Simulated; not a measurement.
# ZnO4C4H4, a composed functional: a self-consistent calculation at fixed positions

Program: an electronic-structure code (development build), plane waves with its own PAW datasets. The cell is strained, with displaced atoms. It was generated, and needn't be a real material.

## Input

Lengths are in Å, energies in eV and positions fractional. Keys for the starting density, mixing and convergence are left out.

```yaml
crystal:
  lattice:
    - [3.847134, 2.952334, 0.014236]
    - [3.851117, -2.957382, 0.048276]
    - [1.965912, 0.032407, -5.840921]
  atoms:
    - { symbol: Zn, position: [0.999894, 0.016661, 0.992263] }
    - { symbol: O, position: [0.806988, 0.20991, 0.744571] }
    - { symbol: O, position: [0.807326, 0.200507, 0.249119] }
    - { symbol: C, position: [0.399566, 0.416719, 0.600465] }
    - { symbol: C, position: [0.589988, 0.621678, 0.416556] }
    - { symbol: H, position: [0.247707, 0.544116, 0.661735] }
    - { symbol: H, position: [0.454613, 0.76665, 0.33266] }
    - { symbol: H, position: [0.295771, 0.297895, 0.49775] }
    - { symbol: H, position: [0.686499, 0.700739, 0.509698] }
    - { symbol: C, position: [0.546174, 0.183838, 0.763706] }
    - { symbol: C, position: [0.803152, 0.456059, 0.244804] }
    - { symbol: O, position: [0.417459, 0.006945, 0.902552] }
    - { symbol: O, position: [0.983206, 0.58883, 0.092231] }
kpoints:
  mp_grid: { grid: [4, 4, 3], shift: [0.0, 0.0, 0.0] }
magnetization:
  spin_polarized: false
scf:
  occupations: { method: tetrahedron }
  lower_state_search: "off"
hamiltonian:
  pseudopotentials: { kind: paw }
  xc: { exchange: { slater: 0.52, b88: 0.48 }, correlation: pbe }
basis:
  ecutwfc: 420
```

## Result

- Free energy: -6536.0366 eV per cell, -502.7720 eV per atom (its zero depends on the PAW datasets)
- Valence electrons: 56
- k-points at the start of the run: 26
- Spin: not polarised

Electrons near each atom are the smooth valence density's integral over a sphere (radii in Å: Zn 1.40, O 0.95, C 1.06, H 0.66). The spheres may overlap, only waves up to 11 Å⁻¹ are summed, and the values aren't ionic charges.

| Atom | Electrons |
|---|---|
| Zn 1 | 11.86 |
| O 2 | 5.94 |
| O 3 | 6.01 |
| C 4 | 4.76 |
| C 5 | 4.83 |
| H 6 | 1.15 |
| H 7 | 1.02 |
| H 8 | 0.72 |
| H 9 | 0.96 |
| C 10 | 5.72 |
| C 11 | 5.66 |
| O 12 | 6.00 |
| O 13 | 5.91 |

Long-wave Fourier components of the smooth valence density, as its integral over the cell times exp(-iG·r), in electrons:

| h k l | d, Å | Re | Im |
|---|---|---|---|
| 0 0 1 | 5.856 | 11.6 | 0.99 |
| 0 1 0 | 4.608 | 5.70 | -10.5 |
| 1 0 0 | 4.586 | 5.95 | 10.3 |
| 1 0 1 | 4.032 | 20.8 | -8.89 |
| 0 1 1 | 4.004 | 20.6 | 7.89 |
| 1 1 0 | 3.658 | 10.6 | -2.03 |
| 1 1 1 | 3.656 | -5.11 | 0.03 |
| 0 1 -1 | 3.331 | 8.23 | -7.06 |
| 1 0 -1 | 3.299 | 8.39 | 5.90 |
| 1 -1 0 | 2.955 | -2.89 | -0.05 |
| 0 0 2 | 2.928 | 1.31 | 0.53 |
| 1 1 -1 | 2.743 | 5.69 | -0.93 |
| 1 1 2 | 2.740 | 4.46 | -0.58 |
| 1 0 2 | 2.734 | 5.05 | -17.4 |

This state isn't known to be the ground state.
